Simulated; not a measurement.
# Pd2Cu2Se10Rb2, PBE: a self-consistent calculation at fixed positions

Program: an electronic-structure code (development build), plane waves with its own PAW datasets. The cell is strained, with displaced atoms. It was generated, and needn't be a real material.

## Input

Lengths are in Å, energies in eV and positions fractional. Keys for the starting density, mixing and convergence are left out.

```yaml
crystal:
  lattice:
    - [6.161413, -0.088313, 0.151513]
    - [-0.102634, 7.104676, 0.078739]
    - [-1.671786, 0.122225, 8.800737]
  atoms:
    - { symbol: Pd, position: [0.501282, 0.980551, 0.475712] }
    - { symbol: Pd, position: [0.504886, 0.517323, 0.511504] }
    - { symbol: Cu, position: [0.137548, 0.260159, 0.617541] }
    - { symbol: Cu, position: [0.856958, 0.767175, 0.394117] }
    - { symbol: Se, position: [0.704196, 0.284156, 0.628705] }
    - { symbol: Se, position: [0.294523, 0.777011, 0.316249] }
    - { symbol: Se, position: [0.697714, 0.258982, 0.916998] }
    - { symbol: Se, position: [0.312349, 0.784601, 0.106696] }
    - { symbol: Se, position: [0.973595, 0.763965, 0.605934] }
    - { symbol: Se, position: [0.974366, 0.253215, 0.33637] }
    - { symbol: Se, position: [0.317242, 0.978669, 0.705226] }
    - { symbol: Se, position: [0.722276, 0.478021, 0.289426] }
    - { symbol: Se, position: [0.659138, 0.033288, 0.307317] }
    - { symbol: Se, position: [0.32178, 0.513348, 0.713857] }
    - { symbol: Rb, position: [0.281046, 0.243677, 0.056139] }
    - { symbol: Rb, position: [0.776129, 0.736274, 0.912023] }
kpoints:
  mp_grid: { grid: [3, 3, 2], shift: [0.5, 0.5, 0.0] }
magnetization:
  spin_polarized: false
scf:
  occupations: { method: fermi_dirac }
  lower_state_search: "off"
hamiltonian:
  pseudopotentials: { kind: paw }
  xc: pbe
basis:
  ecutwfc: 420
```

## Result

- Free energy: -88419.7019 eV per cell, -5526.2314 eV per atom (its zero depends on the PAW datasets)
- Energy extrapolated to zero smearing: -88419.6731 eV per cell
- Valence electrons: 252
- k-points at the start of the run: 10
- Spin: not polarised

Electrons near each atom are the smooth valence density's integral over a sphere (radii in Å: Pd 1.40, Cu 1.40, Se 1.40, Rb 1.40). The spheres may overlap, only waves up to 11 Å⁻¹ are summed, and the values aren't ionic charges.

| Atom | Electrons |
|---|---|
| Pd 1 | 18.07 |
| Pd 2 | 17.56 |
| Cu 3 | 18.69 |
| Cu 4 | 19.37 |
| Se 5 | 15.10 |
| Se 6 | 15.92 |
| Se 7 | 14.88 |
| Se 8 | 15.72 |
| Se 9 | 15.46 |
| Se 10 | 15.13 |
| Se 11 | 15.00 |
| Se 12 | 15.18 |
| Se 13 | 16.01 |
| Se 14 | 15.16 |
| Rb 15 | 7.50 |
| Rb 16 | 7.46 |

Long-wave Fourier components of the smooth valence density, as its integral over the cell times exp(-iG·r), in electrons:

| h k l | d, Å | Re | Im |
|---|---|---|---|
| 0 0 1 | 8.837 | -75.3 | -6.68 |
| 0 1 0 | 7.101 | 2.85 | 1.56 |
| 1 0 0 | 6.080 | -22.1 | 6.17 |
| 0 1 1 | 5.598 | 25.6 | -16.7 |
| 0 1 -1 | 5.475 | -27.3 | 5.37 |
| 1 0 -1 | 5.437 | -26.0 | -8.18 |
| 1 -1 0 | 4.675 | -22.4 | -7.48 |
| 1 0 1 | 4.668 | 21.5 | -8.49 |
| 1 1 0 | 4.564 | 14.5 | -10.8 |
| 0 0 2 | 4.419 | -5.93 | -0.55 |
| 1 -1 -1 | 4.394 | -25.2 | -21.6 |
| 1 1 -1 | 4.244 | 30.9 | -1.95 |
| 1 -1 1 | 3.913 | -4.81 | 16.4 |
| 1 1 1 | 3.889 | -1.76 | -2.25 |

This state isn't known to be the ground state.
